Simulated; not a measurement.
# La3Ni2N3B2, r2SCAN: a self-consistent calculation at fixed positions

Program: an electronic-structure code (development build), plane waves with its own PAW datasets. The cell is a slab in vacuum. It was generated, and needn't be a real material.

## Input

Lengths are in Å, energies in eV and positions fractional. Keys for the starting density, mixing and convergence are left out.

```yaml
crystal:
  lattice:
    - [3.60924, 0.0, 0.0]
    - [-0.088291, 3.545111, 0.0]
    - [0.0, 0.0, 25.96803413]
  atoms:
    - { symbol: La, position: [0.589444, 0.583278, 0.53310396] }
    - { symbol: La, position: [0.648102, 0.685398, 0.32732551] }
    - { symbol: Ni, position: [0.500619, 0.014139, 0.62611944] }
    - { symbol: Ni, position: [0.009104, 0.525251, 0.6313999] }
    - { symbol: "N", position: [0.128369, 0.142359, 0.32891193] }
    - { symbol: "N", position: [0.043246, 0.072851, 0.52708313] }
    - { symbol: La, position: [0.098331, 0.087119, 0.43081359] }
    - { symbol: "N", position: [0.591758, 0.628447, 0.43269254] }
    - { symbol: B, position: [0.476239, 0.49647, 0.67267449] }
    - { symbol: B, position: [0.988382, 0.052797, 0.58130063] }
kpoints:
  mp_grid: { grid: [5, 5, 1], shift: [0.0, 0.5, 0.0] }
magnetization:
  spin_polarized: false
scf:
  occupations: { method: cold, width: 0.0127 }
  lower_state_search: "off"
hamiltonian:
  pseudopotentials: { kind: paw }
  xc: r2scan
efield:
  axis: 3
  dipole_correction: true
basis:
  ecutwfc: 500
```

## Result

- Free energy: -31958.8502 eV per cell, -3195.8850 eV per atom (its zero depends on the PAW datasets)
- Energy extrapolated to zero smearing: -31958.8502 eV per cell
- Valence electrons: 90
- k-points at the start of the run: 13
- Spin: not polarised

Electrons near each atom are the smooth valence density's integral over a sphere (radii in Å: La 1.40, Ni 1.38, N 1.02, B 1.15). The spheres may overlap, only waves up to 11 Å⁻¹ are summed, and the values aren't ionic charges.

| Atom | Electrons |
|---|---|
| La 1 | 8.46 |
| La 2 | 8.32 |
| Ni 3 | 18.03 |
| Ni 4 | 18.01 |
| N 5 | 4.81 |
| N 6 | 5.20 |
| La 7 | 8.39 |
| N 8 | 4.85 |
| B 9 | 2.47 |
| B 10 | 3.60 |

Long-wave Fourier components of the smooth valence density, as its integral over the cell times exp(-iG·r), in electrons:

| h k l | d, Å | Re | Im |
|---|---|---|---|
| 0 0 1 | 25.968 | -66.0 | 12.6 |
| 0 0 2 | 12.984 | 13.7 | -21.6 |
| 0 0 3 | 8.656 | 27.2 | 20.6 |
| 0 0 4 | 6.492 | -33.2 | -5.28 |
| 0 0 5 | 5.194 | 12.6 | -16.7 |
| 0 0 6 | 4.328 | 10.0 | 28.4 |
| 0 0 7 | 3.710 | -18.1 | -17.8 |
| 1 0 0 | 3.608 | 0.08 | 1.26 |
| 1 0 1 | 3.574 | 0.57 | -1.70 |
| 1 0 -1 | 3.574 | -1.44 | -0.31 |
| 0 1 0 | 3.545 | 1.39 | 3.03 |
| 0 1 1 | 3.513 | -1.23 | -4.25 |
| 0 1 -1 | 3.513 | -2.59 | 0.47 |
| 1 0 2 | 3.476 | 0.52 | 1.61 |

This state isn't known to be the ground state.
